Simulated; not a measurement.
# O4Tb2H2, PBE +U: a self-consistent calculation at fixed positions

Program: an electronic-structure code (development build), plane waves with its own PAW datasets. The cell is a known structure type with other elements put in, at an estimated volume. It was generated, and needn't be a real material.

## Input

Lengths are in Å, energies in eV and positions fractional. Keys for the starting density, mixing and convergence are left out.

```yaml
crystal:
  lattice:
    - [6.0036798, 0.0, 0.0]
    - [0.0, 3.66152855, 0.0]
    - [-1.44343989, 0.0, 4.12180809]
  atoms:
    - { symbol: O, position: [0.571, 0.75, 0.755] }
    - { symbol: O, position: [0.429, 0.25, 0.245] }
    - { symbol: Tb, position: [0.1918, 0.75, 0.331], spin: -5.0 }
    - { symbol: Tb, position: [0.8082, 0.25, 0.669], spin: 5.0 }
    - { symbol: O, position: [0.058, 0.75, 0.771] }
    - { symbol: O, position: [0.942, 0.25, 0.229] }
    - { symbol: H, position: [0.582, 0.75, 0.988] }
    - { symbol: H, position: [0.418, 0.25, 0.012] }
kpoints:
  mp_grid: { grid: [3, 5, 5], shift: [0.0, 0.0, 0.5] }
magnetization:
  spin_polarized: true
scf:
  occupations: { method: fermi_dirac }
hamiltonian:
  pseudopotentials: { kind: paw }
  xc: pbe
  hubbard:
    projectors: all-electron-ortho-atomic
    sites: [{ species: Tb, l: f, u_eff: 3.94 }]
basis:
  ecutwfc: 420
```

## Result

- Free energy: -22199.0147 eV per cell, -2774.8768 eV per atom (its zero depends on the PAW datasets)
- Valence electrons: 64
- Spin: collinear
- Total spin moment of the cell: about 0.0 μB

Electrons near each atom are the smooth valence density's integral over a sphere (radii in Å: O 0.95, Tb 1.40, H 0.66). The spheres may overlap, only waves up to 11 Å⁻¹ are summed, and the values aren't ionic charges. The spin moments are the program's own, from other spheres that don't overlap.

| Atom | Electrons | Spin moment, μB |
|---|---|---|
| O 1 | 5.84 | 0.00 |
| O 2 | 5.84 | 0.00 |
| Tb 3 | 16.81 | -5.89 |
| Tb 4 | 16.81 | 5.89 |
| O 5 | 5.72 | 0.00 |
| O 6 | 5.72 | 0.00 |
| H 7 | 0.98 | 0.00 |
| H 8 | 0.98 | 0.00 |

Long-wave Fourier components of the smooth valence density, as its integral over the cell times exp(-iG·r), in electrons:

| h k l | d, Å | Re | Im |
|---|---|---|---|
| 1 0 0 | 5.666 | 10.5 | 0.00 |
| 0 0 1 | 4.122 | -10.6 | 0.00 |
| 1 0 -1 | 4.026 | 18.5 | 0.00 |
| 1 1 0 | 3.075 | 20.9 | 0.00 |
| 1 -1 0 | 3.075 | -20.9 | 0.00 |
| 1 0 1 | 2.907 | -23.1 | 0.00 |
| 2 0 0 | 2.833 | -3.86 | 0.00 |
| 2 0 -1 | 2.808 | 9.56 | 0.00 |
| 0 1 1 | 2.737 | 1.47 | 0.00 |
| 0 1 -1 | 2.737 | -1.47 | 0.00 |
| 1 1 -1 | 2.709 | -16.4 | 0.00 |
| 1 -1 -1 | 2.709 | 16.4 | 0.00 |
| 1 1 1 | 2.277 | -2.86 | 0.00 |
| 1 -1 1 | 2.277 | 2.86 | 0.00 |

This state isn't known to be the ground state. An open f shell has many self-consistent states, and a run often ends in a higher one.
